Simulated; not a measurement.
# Ir2B2Sr, HSE06: a self-consistent calculation at fixed positions

Program: an electronic-structure code (development build), plane waves with its own PAW datasets. The cell is a known structure type with other elements put in, then strained and with its atoms displaced. It was generated, and needn't be a real material.

## Input

Lengths are in Å, energies in eV and positions fractional. Keys for the starting density, mixing and convergence are left out.

```yaml
crystal:
  lattice:
    - [0.061916, 3.736477, 0.073944]
    - [3.949417, 0.061916, 0.026305]
    - [1.96754, 1.79202, -5.575839]
  atoms:
    - { symbol: Ir, position: [0.673518, 0.163491, 0.520236] }
    - { symbol: Ir, position: [0.250893, 0.723277, 0.485551] }
    - { symbol: B, position: [0.423588, 0.313651, 0.261403] }
    - { symbol: B, position: [0.698715, 0.642576, 0.727305] }
    - { symbol: Sr, position: [0.945762, 0.980104, 0.991737] }
kpoints:
  mp_grid: { grid: [4, 3, 2], shift: [0, 0, 0] }
magnetization:
  spin_polarized: false
scf:
  occupations: { method: gaussian, width: 0.1299 }
hamiltonian:
  pseudopotentials: { kind: paw }
  xc: hse06
basis:
  ecutwfc: 420
```

## Result

The hybrid ran on the mesh above. Its free energy and density were then corrected to a 5×5×3 mesh, by adding the change that a PBE run showed between the two meshes.

- Free energy: -27732.3327 eV per cell, -5546.4665 eV per atom (its zero depends on the PAW datasets)
- Valence electrons: 50
- k-points at the start of the run: 14
- Spin: not polarised

Electrons near each atom are the smooth valence density's integral over a sphere (radii in Å: Ir 1.40, B 1.15, Sr 1.40). The spheres may overlap, only waves up to 11 Å⁻¹ are summed, and the values aren't ionic charges.

| Atom | Electrons |
|---|---|
| Ir 1 | 16.34 |
| Ir 2 | 16.17 |
| B 3 | 2.75 |
| B 4 | 2.78 |
| Sr 5 | 8.09 |

Long-wave Fourier components of the smooth valence density, as its integral over the cell times exp(-iG·r), in electrons:

| h k l | d, Å | Re | Im |
|---|---|---|---|
| 0 0 1 | 5.622 | -21.6 | 0.91 |
| 0 1 0 | 3.739 | 8.15 | 2.04 |
| 0 1 1 | 3.710 | 1.10 | -0.11 |
| 1 0 0 | 3.584 | -2.20 | 1.41 |
| 1 0 1 | 3.503 | 5.88 | 3.55 |
| 0 0 2 | 2.811 | 19.9 | -0.38 |
| 1 1 1 | 2.756 | -8.62 | -7.93 |
| 0 1 -1 | 2.735 | 1.14 | -1.43 |
| 0 1 2 | 2.701 | 4.85 | 1.04 |
| 1 0 -1 | 2.697 | 11.3 | 2.03 |
| 1 -1 0 | 2.670 | -11.6 | 1.79 |
| 1 0 2 | 2.595 | 4.41 | 1.07 |
| 1 1 0 | 2.512 | 14.9 | 10.0 |
| 1 1 2 | 2.439 | 16.0 | 9.97 |

This state isn't known to be the ground state.
